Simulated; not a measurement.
# Rb8Na12Si4, r2SCAN: a self-consistent calculation at fixed positions

Program: an electronic-structure code (development build), plane waves with its own PAW datasets. The cell is disordered. It was generated, and needn't be a real material.

## Input

Lengths are in Å, energies in eV and positions fractional. Keys for the starting density, mixing and convergence are left out.

```yaml
crystal:
  lattice:
    - [6.839276, -0.475652, 0.419791]
    - [-0.164403, 10.794581, 0.699938]
    - [-0.513347, 1.195238, 10.143124]
  atoms:
    - { symbol: Rb, position: [0.165725, 0.915716, 0.23691] }
    - { symbol: Rb, position: [0.444657, 0.868489, 0.655512] }
    - { symbol: Rb, position: [0.137896, 0.267796, 0.113401] }
    - { symbol: Rb, position: [0.044682, 0.742187, 0.873678] }
    - { symbol: Rb, position: [0.824638, 0.05355, 0.800055] }
    - { symbol: Rb, position: [0.632704, 0.747052, 0.087215] }
    - { symbol: Rb, position: [0.418651, 0.656781, 0.417684] }
    - { symbol: Rb, position: [0.32451, 0.060443, 0.905668] }
    - { symbol: Na, position: [0.196089, 0.37812, 0.395833] }
    - { symbol: Na, position: [0.67756, 0.245754, 0.010491] }
    - { symbol: Na, position: [0.755917, 0.595701, 0.648474] }
    - { symbol: Na, position: [0.507072, 0.139564, 0.284611] }
    - { symbol: Na, position: [0.364521, 0.417751, 0.673347] }
    - { symbol: Na, position: [0.57274, 0.423012, 0.204214] }
    - { symbol: Na, position: [0.214973, 0.569969, 0.145106] }
    - { symbol: Na, position: [0.352781, 0.167679, 0.581466] }
    - { symbol: Na, position: [0.767784, 0.346864, 0.468007] }
    - { symbol: Na, position: [0.828946, 0.850357, 0.471836] }
    - { symbol: Na, position: [0.532814, 0.518147, 0.909736] }
    - { symbol: Na, position: [0.977293, 0.399288, 0.818041] }
    - { symbol: Si, position: [0.880221, 0.494429, 0.03455] }
    - { symbol: Si, position: [0.737631, 0.966111, 0.224562] }
    - { symbol: Si, position: [0.961887, 0.103827, 0.362244] }
    - { symbol: Si, position: [0.69912, 0.093163, 0.515289] }
kpoints:
  mp_grid: { grid: [3, 2, 2], shift: [0.5, 0.0, 0.0] }
magnetization:
  spin_polarized: false
scf:
  occupations: { method: fermi_dirac, width: 0.0152 }
  lower_state_search: "off"
hamiltonian:
  pseudopotentials: { kind: paw }
  xc: r2scan
basis:
  ecutwfc: 500
```

## Result

- Free energy: -46632.0389 eV per cell, -1943.0016 eV per atom (its zero depends on the PAW datasets)
- Energy extrapolated to zero smearing: -46632.0359 eV per cell
- Valence electrons: 196
- k-points at the start of the run: 8
- Spin: not polarised

Electrons near each atom are the smooth valence density's integral over a sphere (radii in Å: Rb 1.40, Na 1.40, Si 1.40). The spheres may overlap, only waves up to 11 Å⁻¹ are summed, and the values aren't ionic charges.

| Atom | Electrons |
|---|---|
| Rb 1 | 7.54 |
| Rb 2 | 7.52 |
| Rb 3 | 7.56 |
| Rb 4 | 7.52 |
| Rb 5 | 7.51 |
| Rb 6 | 7.53 |
| Rb 7 | 7.50 |
| Rb 8 | 7.49 |
| Na 9 | 8.32 |
| Na 10 | 8.33 |
| Na 11 | 8.32 |
| Na 12 | 8.42 |
| Na 13 | 8.32 |
| Na 14 | 8.42 |
| Na 15 | 8.42 |
| Na 16 | 8.34 |
| Na 17 | 8.30 |
| Na 18 | 8.40 |
| Na 19 | 8.38 |
| Na 20 | 8.35 |
| Si 21 | 3.18 |
| Si 22 | 3.07 |
| Si 23 | 3.20 |
| Si 24 | 3.28 |

Long-wave Fourier components of the smooth valence density, as its integral over the cell times exp(-iG·r), in electrons:

| h k l | d, Å | Re | Im |
|---|---|---|---|
| 0 1 0 | 10.603 | -13.9 | -16.9 |
| 0 0 1 | 10.055 | 0.27 | -5.04 |
| 0 1 1 | 8.067 | -13.1 | -1.53 |
| 1 0 0 | 6.845 | -18.3 | 4.24 |
| 0 1 -1 | 6.710 | -3.27 | 3.48 |
| 1 -1 0 | 5.979 | 7.39 | -1.89 |
| 1 0 1 | 5.705 | -0.97 | 3.22 |
| 1 0 -1 | 5.613 | 13.8 | -5.39 |
| 1 1 0 | 5.547 | -1.36 | 6.08 |
| 1 -1 -1 | 5.349 | -13.9 | -5.18 |
| 0 2 0 | 5.301 | 6.06 | 7.77 |
| 1 1 1 | 5.099 | 19.3 | -15.4 |
| 0 2 1 | 5.088 | 7.20 | -1.66 |
| 0 0 2 | 5.027 | 1.87 | -1.50 |

This state isn't known to be the ground state.
